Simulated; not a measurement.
# SiGe2N, PBE0: a self-consistent calculation at fixed positions

Program: an electronic-structure code (development build), plane waves with its own PAW datasets. The cell is a known structure type with other elements put in, at an estimated volume. It was generated, and needn't be a real material.

## Input

Lengths are in Å, energies in eV and positions fractional. Keys for the starting density, mixing and convergence are left out.

```yaml
crystal:
  lattice:
    - [3.280977, 0.0, 0.0]
    - [0.0, 3.247752, 0.0]
    - [0.0, 0.0, 4.655535]
  atoms:
    - { symbol: Si, position: [0.5, 0.0, 0.124] }
    - { symbol: Ge, position: [0.0, 0.0, 0.866] }
    - { symbol: Ge, position: [0.0, 0.5, 0.631] }
    - { symbol: "N", position: [0.5, 0.5, 0.38] }
kpoints:
  mp_grid: { grid: [4, 4, 3], shift: [0, 0, 0] }
magnetization:
  spin_polarized: false
scf:
  occupations: { method: fermi_dirac }
hamiltonian:
  pseudopotentials: { kind: paw }
  xc: pbe0
basis:
  ecutwfc: 420
```

## Result

The hybrid ran on the mesh above. Its free energy and density were then corrected to a 6×6×4 mesh, by adding the change that a PBE run showed between the two meshes.

- Free energy: -9605.2788 eV per cell, -2401.3197 eV per atom (its zero depends on the PAW datasets)
- Valence electrons: 37
- k-points at the start of the run: 18
- Spin: not polarised

Electrons near each atom are the smooth valence density's integral over a sphere (radii in Å: Si 1.40, Ge 1.40, N 1.02). The spheres may overlap, only waves up to 11 Å⁻¹ are summed, and the values aren't ionic charges.

| Atom | Electrons |
|---|---|
| Si 1 | 4.34 |
| Ge 2 | 14.95 |
| Ge 3 | 14.34 |
| N 4 | 4.95 |

Long-wave Fourier components of the smooth valence density, as its integral over the cell times exp(-iG·r), in electrons:

| h k l | d, Å | Re | Im |
|---|---|---|---|
| 0 0 1 | 4.655 | -1.44 | 12.9 |
| 1 0 0 | 3.281 | 15.5 | 0.00 |
| 0 1 0 | 3.248 | -2.15 | 0.00 |
| 1 0 1 | 2.682 | 1.65 | 16.1 |
| 1 0 -1 | 2.682 | 1.65 | -16.1 |
| 0 1 1 | 2.664 | 15.0 | 1.80 |
| 0 1 -1 | 2.664 | 15.0 | -1.80 |
| 0 0 2 | 2.328 | -1.34 | 2.28 |
| 1 1 0 | 2.308 | 2.35 | 0.00 |
| 1 -1 0 | 2.308 | 2.35 | 0.00 |
| 1 1 1 | 2.068 | 8.40 | -1.36 |
| 1 1 -1 | 2.068 | 8.40 | 1.36 |
| 1 -1 1 | 2.068 | 8.40 | -1.36 |
| 1 -1 -1 | 2.068 | 8.40 | 1.36 |

This state isn't known to be the ground state.
